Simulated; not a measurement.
# Re2Br2Si2, r2SCAN: a self-consistent calculation at fixed positions

Program: an electronic-structure code (development build), plane waves with its own PAW datasets. The cell is a known structure type with other elements put in, at an estimated volume. It was generated, and needn't be a real material.

## Input

Lengths are in Å, energies in eV and positions fractional. Keys for the starting density, mixing and convergence are left out.

```yaml
crystal:
  lattice:
    - [3.466454, 0.0, 0.0]
    - [0.0, 3.466454, 0.0]
    - [0.0, 0.0, 8.740475]
  atoms:
    - { symbol: Re, position: [0.75, 0.75, 0.73063] }
    - { symbol: Re, position: [0.25, 0.25, 0.26937] }
    - { symbol: Br, position: [0.25, 0.25, 0.9146] }
    - { symbol: Br, position: [0.75, 0.75, 0.0854] }
    - { symbol: Si, position: [0.75, 0.75, 0.4152] }
    - { symbol: Si, position: [0.25, 0.25, 0.5848] }
kpoints:
  mp_grid: { grid: [5, 5, 2], shift: [0.0, 0.0, 0.0] }
magnetization:
  spin_polarized: false
scf:
  occupations: { method: gaussian, width: 0.0252 }
  lower_state_search: "off"
hamiltonian:
  pseudopotentials: { kind: paw }
  xc: r2scan
total_charge: -1
basis:
  ecutwfc: 500
```

## Result

- Free energy: -28606.2003 eV per cell, -4767.7001 eV per atom (its zero depends on the PAW datasets)
- Energy extrapolated to zero smearing: -28606.1987 eV per cell
- Valence electrons: 53
- k-points at the start of the run: 12
- Spin: not polarised

Electrons near each atom are the smooth valence density's integral over a sphere (radii in Å: Re 1.40, Br 1.40, Si 1.40). The spheres may overlap, only waves up to 11 Å⁻¹ are summed, and the values aren't ionic charges.

| Atom | Electrons |
|---|---|
| Re 1 | 13.51 |
| Re 2 | 13.51 |
| Br 3 | 6.39 |
| Br 4 | 6.39 |
| Si 5 | 3.36 |
| Si 6 | 3.36 |

Long-wave Fourier components of the smooth valence density, as its integral over the cell times exp(-iG·r), in electrons:

| h k l | d, Å | Re | Im |
|---|---|---|---|
| 0 0 1 | 8.741 | 1.42 | 0.00 |
| 0 0 2 | 4.370 | -15.1 | 0.00 |
| 0 1 1 | 3.222 | -13.0 | 0.00 |
| 0 1 -1 | 3.222 | 13.0 | 0.00 |
| 1 0 1 | 3.222 | -13.0 | 0.00 |
| 1 0 -1 | 3.222 | 13.0 | 0.00 |
| 0 0 3 | 2.913 | 6.12 | 0.00 |
| 0 1 2 | 2.716 | 6.65 | 0.00 |
| 0 1 -2 | 2.716 | -6.65 | 0.00 |
| 1 0 2 | 2.716 | 6.65 | 0.00 |
| 1 0 -2 | 2.716 | -6.65 | 0.00 |
| 1 1 0 | 2.451 | -17.3 | 0.00 |
| 1 -1 0 | 2.451 | 17.3 | 0.00 |
| 1 1 1 | 2.360 | -0.69 | 0.00 |

This state isn't known to be the ground state.
